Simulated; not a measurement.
# Ho2O8V2, PBE: a self-consistent calculation at fixed positions

Program: an electronic-structure code (development build), plane waves with its own PAW datasets. The cell is strained, with displaced atoms. It was generated, and needn't be a real material.

## Input

Lengths are in Å, energies in eV and positions fractional. Keys for the starting density, mixing and convergence are left out.

```yaml
crystal:
  lattice:
    - [-3.6595594, 3.56598638, 3.13409335]
    - [3.71861049, -3.62048292, 3.26235676]
    - [3.69715811, 3.65808162, -3.19565264]
  atoms:
    - { symbol: Ho, position: [0.99134279, 0.98374354, 0.99656745] }
    - { symbol: Ho, position: [0.75662383, 0.24509352, 0.50615913] }
    - { symbol: O, position: [0.54110327, 0.37712168, 0.20881597] }
    - { symbol: O, position: [0.0764812, 0.39036844, 0.29677698] }
    - { symbol: O, position: [0.16088312, 0.35471946, 0.8062921] }
    - { symbol: O, position: [0.0851986, 0.79176398, 0.67638254] }
    - { symbol: O, position: [0.21894626, 0.8880378, 0.30525797] }
    - { symbol: O, position: [0.65550119, 0.44767935, 0.83122191] }
    - { symbol: O, position: [0.56935795, 0.88227854, 0.67619671] }
    - { symbol: O, position: [0.6248353, 0.84239966, 0.20664485] }
    - { symbol: V, position: [0.49167372, 0.4754444, 0.98800535] }
    - { symbol: V, position: [0.27376055, 0.74708011, 0.51596476] }
kpoints:
  mp_grid: { grid: [4, 4, 4], shift: [0.0, 0.5, 0.5] }
magnetization:
  spin_polarized: false
scf:
  occupations: { method: fermi_dirac }
  lower_state_search: "off"
hamiltonian:
  pseudopotentials: { kind: paw }
  xc: pbe
basis:
  ecutwfc: 420
```

## Result

- Free energy: -33007.9525 eV per cell, -2750.6627 eV per atom (its zero depends on the PAW datasets)
- Energy extrapolated to zero smearing: -33007.1827 eV per cell
- Valence electrons: 116
- k-points at the start of the run: 32
- Spin: not polarised

Electrons near each atom are the smooth valence density's integral over a sphere (radii in Å: Ho 1.40, O 0.95, V 1.40). The spheres may overlap, only waves up to 11 Å⁻¹ are summed, and the values aren't ionic charges.

| Atom | Electrons |
|---|---|
| Ho 1 | 18.74 |
| Ho 2 | 18.80 |
| O 3 | 5.76 |
| O 4 | 5.64 |
| O 5 | 5.78 |
| O 6 | 5.67 |
| O 7 | 5.65 |
| O 8 | 5.83 |
| O 9 | 6.14 |
| O 10 | 5.57 |
| V 11 | 15.47 |
| V 12 | 15.64 |

Long-wave Fourier components of the smooth valence density, as its integral over the cell times exp(-iG·r), in electrons:

| h k l | d, Å | Re | Im |
|---|---|---|---|
| 0 0 1 | 5.201 | -0.89 | 1.47 |
| 1 -1 0 | 5.147 | -1.05 | 1.65 |
| 0 1 0 | 4.887 | 2.91 | -2.76 |
| 0 1 -1 | 4.829 | 1.77 | 2.66 |
| 1 0 -1 | 4.799 | 3.95 | -4.09 |
| 1 0 0 | 4.748 | 2.20 | 3.73 |
| 1 -1 -1 | 3.707 | 52.8 | -4.63 |
| 1 -1 1 | 3.611 | 53.8 | -4.40 |
| 1 1 -1 | 3.197 | 2.43 | 3.07 |
| 0 1 1 | 2.951 | -1.92 | -1.47 |
| 1 -2 0 | 2.950 | -1.74 | 2.23 |
| 1 0 -2 | 2.931 | 2.19 | 2.68 |
| 0 1 -2 | 2.913 | -1.91 | 2.37 |
| 1 -2 1 | 2.913 | 1.84 | 2.10 |

This state isn't known to be the ground state.
